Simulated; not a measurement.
# F6ZrNb, BLYP: a self-consistent calculation at fixed positions

Program: an electronic-structure code (development build), plane waves with its own PAW datasets. The cell is a known structure type with other elements put in, at an estimated volume. It was generated, and needn't be a real material.

## Input

Lengths are in Å, energies in eV and positions fractional. Keys for the starting density, mixing and convergence are left out.

```yaml
crystal:
  lattice:
    - [0.0, 4.091776, 4.091776]
    - [4.091776, 0.0, 4.091776]
    - [4.091776, 4.091776, 0.0]
  atoms:
    - { symbol: F, position: [0.24575, 0.75425, 0.24575] }
    - { symbol: F, position: [0.24575, 0.75425, 0.75425] }
    - { symbol: F, position: [0.75425, 0.24575, 0.75425] }
    - { symbol: F, position: [0.75425, 0.24575, 0.24575] }
    - { symbol: F, position: [0.24575, 0.24575, 0.75425] }
    - { symbol: F, position: [0.75425, 0.75425, 0.24575] }
    - { symbol: Zr, position: [0.0, 0.0, 0.0] }
    - { symbol: Nb, position: [0.5, 0.5, 0.5] }
kpoints:
  mp_grid: { grid: [4, 4, 4], shift: [0.0, 0.0, 0.0] }
magnetization:
  spin_polarized: false
scf:
  occupations: { method: fermi_dirac }
  lower_state_search: "off"
hamiltonian:
  pseudopotentials: { kind: paw }
  xc: blyp
total_charge: 1
basis:
  ecutwfc: 420
```

## Result

- Free energy: -13642.0446 eV per cell, -1705.2556 eV per atom (its zero depends on the PAW datasets)
- Energy extrapolated to zero smearing: -13641.9214 eV per cell
- Valence electrons: 66
- k-points at the start of the run: 8
- Spin: not polarised

Electrons near each atom are the smooth valence density's integral over a sphere (radii in Å: F 0.96, Zr 1.40, Nb 1.40). The spheres may overlap, only waves up to 11 Å⁻¹ are summed, and the values aren't ionic charges.

| Atom | Electrons |
|---|---|
| F 1 | 6.75 |
| F 2 | 6.75 |
| F 3 | 6.75 |
| F 4 | 6.75 |
| F 5 | 6.75 |
| F 6 | 6.75 |
| Zr 7 | 10.41 |
| Nb 8 | 11.24 |

Long-wave Fourier components of the smooth valence density, as its integral over the cell times exp(-iG·r), in electrons:

| h k l | d, Å | Re | Im |
|---|---|---|---|
| 0 1 1 | 4.092 | 28.5 | 0.00 |
| 1 0 1 | 4.092 | 28.5 | 0.00 |
| 1 1 0 | 4.092 | 28.5 | 0.00 |
| 0 1 -1 | 2.893 | 1.31 | 0.00 |
| 1 0 -1 | 2.893 | 1.31 | 0.00 |
| 1 1 2 | 2.893 | 1.31 | 0.00 |
| 1 2 1 | 2.893 | 1.31 | 0.00 |
| 1 -1 0 | 2.893 | 1.31 | 0.00 |
| 2 1 1 | 2.893 | 1.31 | 0.00 |
| 1 1 -1 | 2.467 | -0.99 | 0.00 |
| 1 2 0 | 2.467 | -0.99 | 0.00 |
| 2 1 0 | 2.467 | -0.99 | 0.00 |
| 2 2 1 | 2.467 | -0.99 | 0.00 |
| 0 1 2 | 2.467 | -0.99 | 0.00 |

This state isn't known to be the ground state.
